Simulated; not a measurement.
# Pb3Yb, PBE: a self-consistent calculation at fixed positions

Program: an electronic-structure code (development build), plane waves with its own PAW datasets. The cell is strained, with displaced atoms. It was generated, and needn't be a real material.

## Input

Lengths are in Å, energies in eV and positions fractional. Keys for the starting density, mixing and convergence are left out.

```yaml
crystal:
  lattice:
    - [4.788584, 0.025724, 0.022975]
    - [0.025724, 4.86171, 0.00276]
    - [0.022975, 0.00276, 4.852116]
  atoms:
    - { symbol: Pb, position: [0.004154, 0.514751, 0.527025] }
    - { symbol: Pb, position: [0.479834, 0.984481, 0.436496] }
    - { symbol: Pb, position: [0.468439, 0.505578, 0.993232] }
    - { symbol: Yb, position: [0.035093, 0.966219, 0.016669] }
kpoints:
  mp_grid: { grid: [4, 4, 4], shift: [0.0, 0.0, 0.0] }
magnetization:
  spin_polarized: false
scf:
  occupations: { method: fermi_dirac }
  lower_state_search: "off"
hamiltonian:
  pseudopotentials: { kind: paw }
  xc: pbe
basis:
  ecutwfc: 420
```

## Result

- Free energy: -49514.8775 eV per cell, -12378.7194 eV per atom (its zero depends on the PAW datasets)
- Energy extrapolated to zero smearing: -49514.8233 eV per cell
- Valence electrons: 66
- k-points at the start of the run: 36
- Spin: not polarised

Electrons near each atom are the smooth valence density's integral over a sphere (radii in Å: Pb 1.40, Yb 1.40). The spheres may overlap, only waves up to 11 Å⁻¹ are summed, and the values aren't ionic charges.

| Atom | Electrons |
|---|---|
| Pb 1 | 12.06 |
| Pb 2 | 12.09 |
| Pb 3 | 12.09 |
| Yb 4 | 22.07 |

Long-wave Fourier components of the smooth valence density, as its integral over the cell times exp(-iG·r), in electrons:

| h k l | d, Å | Re | Im |
|---|---|---|---|
| 0 1 0 | 4.862 | 9.05 | 6.69 |
| 0 0 1 | 4.852 | 10.4 | -4.02 |
| 1 0 0 | 4.788 | 9.29 | -8.14 |
| 0 1 1 | 3.436 | 9.74 | -4.42 |
| 0 1 -1 | 3.432 | 8.60 | 9.39 |
| 1 1 0 | 3.430 | 9.28 | 0.34 |
| 1 0 1 | 3.424 | 7.42 | -1.81 |
| 1 -1 0 | 3.393 | 7.24 | -6.28 |
| 1 0 -1 | 3.392 | 8.86 | -6.82 |
| 1 1 1 | 2.811 | 34.8 | 1.70 |
| 1 1 -1 | 2.791 | 36.1 | 1.50 |
| 1 -1 1 | 2.789 | 33.2 | -4.04 |
| 1 -1 -1 | 2.773 | 34.5 | -4.63 |
| 0 2 0 | 2.431 | 30.1 | 5.56 |

This state isn't known to be the ground state.
